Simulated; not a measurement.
# Si2UCu2, PBE with spin-orbit coupling: a self-consistent calculation at fixed positions

Program: an electronic-structure code (development build), plane waves with its own PAW datasets. The cell matches entry 1534211 of the Crystallography Open Database, at 1.045 times its volume per atom.

## Input

Lengths are in Å, energies in eV and positions fractional. Keys for the starting density, mixing and convergence are left out.

```yaml
crystal:
  lattice:
    - [0.0, 4.039269, 0.0]
    - [4.039269, 0.0, 0.0]
    - [2.019634, 2.019634, -5.042237]
  atoms:
    - { symbol: Si, position: [0.382, 0.382, 0.236] }
    - { symbol: Si, position: [0.618, 0.618, 0.764] }
    - { symbol: U, position: [0.0, 0.0, 0.0] }
    - { symbol: Cu, position: [0.75, 0.25, 0.5] }
    - { symbol: Cu, position: [0.25, 0.75, 0.5] }
kpoints:
  mp_grid: { grid: [5, 5, 4], shift: [0.0, 0.0, 0.0] }
magnetization:
  noncollinear: true
  spin_orbit: true
scf:
  occupations: { method: gaussian, width: 0.2402 }
hamiltonian:
  pseudopotentials: { kind: paw_fr }
  xc: pbe
basis:
  ecutwfc: 420
```

## Result

- Free energy: -28699.7970 eV per cell, -5739.9594 eV per atom (its zero depends on the PAW datasets)
- Energy extrapolated to zero smearing: -28699.6477 eV per cell
- Valence electrons: 60
- k-points at the start of the run: 33
- Spin: spinor wavefunctions, with every site's spin moment under 0.01 μB

Electrons near each atom are the smooth valence density's integral over a sphere (radii in Å: Si 1.40, U 1.40, Cu 1.40). The spheres may overlap, only waves up to 11 Å⁻¹ are summed, and the values aren't ionic charges.

| Atom | Electrons |
|---|---|
| Si 1 | 3.60 |
| Si 2 | 3.60 |
| U 3 | 10.77 |
| Cu 4 | 18.74 |
| Cu 5 | 18.74 |

Long-wave Fourier components of the smooth valence density, as the integral over the cell of the density times exp(-iG·r), in electrons:

| h k l | d, Å | Re | Im |
|---|---|---|---|
| 0 0 1 | 5.042 | -24.0 | 0.00 |
| 0 1 1 | 3.750 | 4.77 | 0.00 |
| 1 0 1 | 3.750 | 4.77 | 0.00 |
| 0 1 0 | 3.750 | 4.77 | 0.00 |
| 1 0 0 | 3.750 | 4.77 | 0.00 |
| 1 1 1 | 2.856 | -21.7 | 0.00 |
| 1 -1 0 | 2.856 | -21.7 | 0.00 |
| 0 1 2 | 2.584 | 4.86 | 0.00 |
| 0 1 -1 | 2.584 | 4.86 | 0.00 |
| 1 0 2 | 2.584 | 4.86 | 0.00 |
| 1 0 -1 | 2.584 | 4.86 | 0.00 |
| 0 0 2 | 2.521 | 29.3 | 0.00 |
| 1 1 2 | 2.485 | 30.2 | 0.00 |
| 1 -1 1 | 2.485 | 30.2 | 0.00 |

This state isn't known to be the ground state. An open f shell has many self-consistent states, and a run often ends in a higher one.
